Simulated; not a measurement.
# N8Si4Ge4, RPBE: a self-consistent calculation at fixed positions

Program: an electronic-structure code (development build), plane waves with its own PAW datasets. The cell is a known structure type with other elements put in, then strained and with its atoms displaced. It was generated, and needn't be a real material.

## Input

Lengths are in Å, energies in eV and positions fractional. Keys for the starting density, mixing and convergence are left out.

```yaml
crystal:
  lattice:
    - [5.434112, -0.026857, 0.019739]
    - [-0.031717, 6.353458, -0.009298]
    - [0.018798, -0.007498, 5.14272]
  atoms:
    - { symbol: "N", position: [0.054425, 0.11191, 0.325907] }
    - { symbol: "N", position: [0.917365, 0.873043, 0.860444] }
    - { symbol: "N", position: [0.415836, 0.624998, 0.867711] }
    - { symbol: "N", position: [0.548694, 0.36744, 0.311864] }
    - { symbol: Si, position: [0.089067, 0.58539, 0.999326] }
    - { symbol: Si, position: [0.926935, 0.372594, 0.502091] }
    - { symbol: Si, position: [0.396077, 0.125801, 0.481626] }
    - { symbol: Si, position: [0.580166, 0.89387, 0.987972] }
    - { symbol: Ge, position: [0.066348, 0.144068, 0.983237] }
    - { symbol: Ge, position: [0.917269, 0.880535, 0.501466] }
    - { symbol: Ge, position: [0.442681, 0.619848, 0.492316] }
    - { symbol: Ge, position: [0.594438, 0.359433, 0.005336] }
    - { symbol: "N", position: [0.075453, 0.654922, 0.395035] }
    - { symbol: "N", position: [0.913978, 0.354374, 0.871236] }
    - { symbol: "N", position: [0.407918, 0.147629, 0.890301] }
    - { symbol: "N", position: [0.588247, 0.850267, 0.350032] }
kpoints:
  mp_grid: { grid: [4, 3, 4], shift: [0.5, 0.0, 0.0] }
magnetization:
  spin_polarized: false
scf:
  occupations: { method: fermi_dirac }
  lower_state_search: "off"
hamiltonian:
  pseudopotentials: { kind: paw }
  xc: rpbe
basis:
  ecutwfc: 420
```

## Result

- Free energy: -22829.1513 eV per cell, -1426.8220 eV per atom (its zero depends on the PAW datasets)
- Energy extrapolated to zero smearing: -22829.0327 eV per cell
- Valence electrons: 112
- k-points at the start of the run: 24
- Spin: not polarised

Electrons near each atom are the smooth valence density's integral over a sphere (radii in Å: N 1.02, Si 1.40, Ge 1.40). The spheres may overlap, only waves up to 11 Å⁻¹ are summed, and the values aren't ionic charges.

| Atom | Electrons |
|---|---|
| N 1 | 5.16 |
| N 2 | 4.98 |
| N 3 | 4.96 |
| N 4 | 5.29 |
| Si 5 | 3.93 |
| Si 6 | 3.78 |
| Si 7 | 3.68 |
| Si 8 | 4.09 |
| Ge 9 | 14.63 |
| Ge 10 | 14.33 |
| Ge 11 | 13.84 |
| Ge 12 | 14.89 |
| N 13 | 5.04 |
| N 14 | 5.36 |
| N 15 | 5.12 |
| N 16 | 5.08 |

Long-wave Fourier components of the smooth valence density, as its integral over the cell times exp(-iG·r), in electrons:

| h k l | d, Å | Re | Im |
|---|---|---|---|
| 0 1 0 | 6.353 | 0.00 | -3.03 |
| 1 0 0 | 5.434 | 0.64 | 3.00 |
| 0 0 1 | 5.143 | 2.25 | -1.34 |
| 1 -1 0 | 4.150 | 24.4 | 2.22 |
| 1 1 0 | 4.109 | 23.5 | -0.05 |
| 0 1 -1 | 4.003 | -0.63 | -30.9 |
| 0 1 1 | 3.992 | 0.00 | -30.0 |
| 1 0 1 | 3.749 | 0.63 | 3.43 |
| 1 0 -1 | 3.722 | -0.64 | -2.79 |
| 1 -1 1 | 3.241 | -5.04 | -10.9 |
| 1 -1 -1 | 3.218 | -2.79 | -9.43 |
| 1 1 1 | 3.216 | 0.75 | -12.8 |
| 1 1 -1 | 3.205 | -0.76 | -10.5 |
| 0 2 0 | 3.177 | -6.24 | 0.36 |

This state isn't known to be the ground state.
